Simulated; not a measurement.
# B2Na2P4K4, PBE: a self-consistent calculation at fixed positions

Program: an electronic-structure code (development build), plane waves with its own PAW datasets. The cell is a slab in vacuum. It was generated, and needn't be a real material.

## Input

Lengths are in Å, energies in eV and positions fractional. Keys for the starting density, mixing and convergence are left out.

```yaml
crystal:
  lattice:
    - [5.018988, 0.0, 0.0]
    - [-2.541485, 6.267328, 0.0]
    - [0.0, 0.0, 21.02724]
  atoms:
    - { symbol: B, position: [0.858873, 0.00332, 0.357276] }
    - { symbol: Na, position: [0.582231, 0.45986, 0.292261] }
    - { symbol: Na, position: [0.13796, 0.541705, 0.42511] }
    - { symbol: P, position: [0.513706, 0.315249, 0.046768] }
    - { symbol: P, position: [0.685756, 0.689154, 0.171965] }
    - { symbol: K, position: [0.29926, 0.843655, 0.270516] }
    - { symbol: K, position: [0.417831, 0.134336, 0.446952] }
    - { symbol: B, position: [0.607339, 0.492018, 0.114832] }
    - { symbol: P, position: [0.751028, 0.758529, 0.402042] }
    - { symbol: P, position: [0.981794, 0.221855, 0.311537] }
    - { symbol: K, position: [0.243704, 0.751192, 0.068187] }
    - { symbol: K, position: [0.980458, 0.236249, 0.155443] }
kpoints:
  mp_grid: { grid: [4, 3, 1], shift: [0.5, 0.5, 0.0] }
magnetization:
  spin_polarized: false
scf:
  occupations: { method: fermi_dirac }
  lower_state_search: "off"
hamiltonian:
  pseudopotentials: { kind: paw }
  xc: pbe
basis:
  ecutwfc: 420
```

## Result

- Free energy: -12461.4410 eV per cell, -1038.4534 eV per atom (its zero depends on the PAW datasets)
- Energy extrapolated to zero smearing: -12461.3708 eV per cell
- Valence electrons: 80
- k-points at the start of the run: 6
- Spin: not polarised

Electrons near each atom are the smooth valence density's integral over a sphere (radii in Å: B 1.15, Na 1.40, P 1.39, K 1.40). The spheres may overlap, only waves up to 11 Å⁻¹ are summed, and the values aren't ionic charges.

| Atom | Electrons |
|---|---|
| B 1 | 3.18 |
| Na 2 | 8.29 |
| Na 3 | 8.25 |
| P 4 | 4.52 |
| P 5 | 4.76 |
| K 6 | 7.83 |
| K 7 | 7.81 |
| B 8 | 3.12 |
| P 9 | 4.66 |
| P 10 | 4.83 |
| K 11 | 7.82 |
| K 12 | 7.84 |

Long-wave Fourier components of the smooth valence density, as the integral over the cell of the density times exp(-iG·r), in electrons:

| h k l | d, Å | Re | Im |
|---|---|---|---|
| 0 0 1 | 21.027 | -5.09 | -52.8 |
| 0 0 2 | 10.514 | -2.33 | 5.73 |
| 0 0 3 | 7.009 | 2.44 | -19.6 |
| 0 1 0 | 6.267 | -8.16 | 0.77 |
| 0 1 1 | 6.006 | -0.88 | 7.37 |
| 0 1 -1 | 6.006 | -3.14 | -3.76 |
| 0 1 2 | 5.383 | 0.03 | 0.00 |
| 0 1 -2 | 5.383 | 0.23 | -1.33 |
| 0 0 4 | 5.257 | -4.31 | -1.00 |
| 0 1 3 | 4.672 | -0.85 | 7.44 |
| 0 1 -3 | 4.672 | -2.28 | 0.62 |
| 1 -1 0 | 4.668 | -4.24 | -2.21 |
| 1 0 0 | 4.651 | -4.26 | -7.11 |
| 1 -1 1 | 4.557 | 1.24 | 0.50 |

This state isn't known to be the ground state.
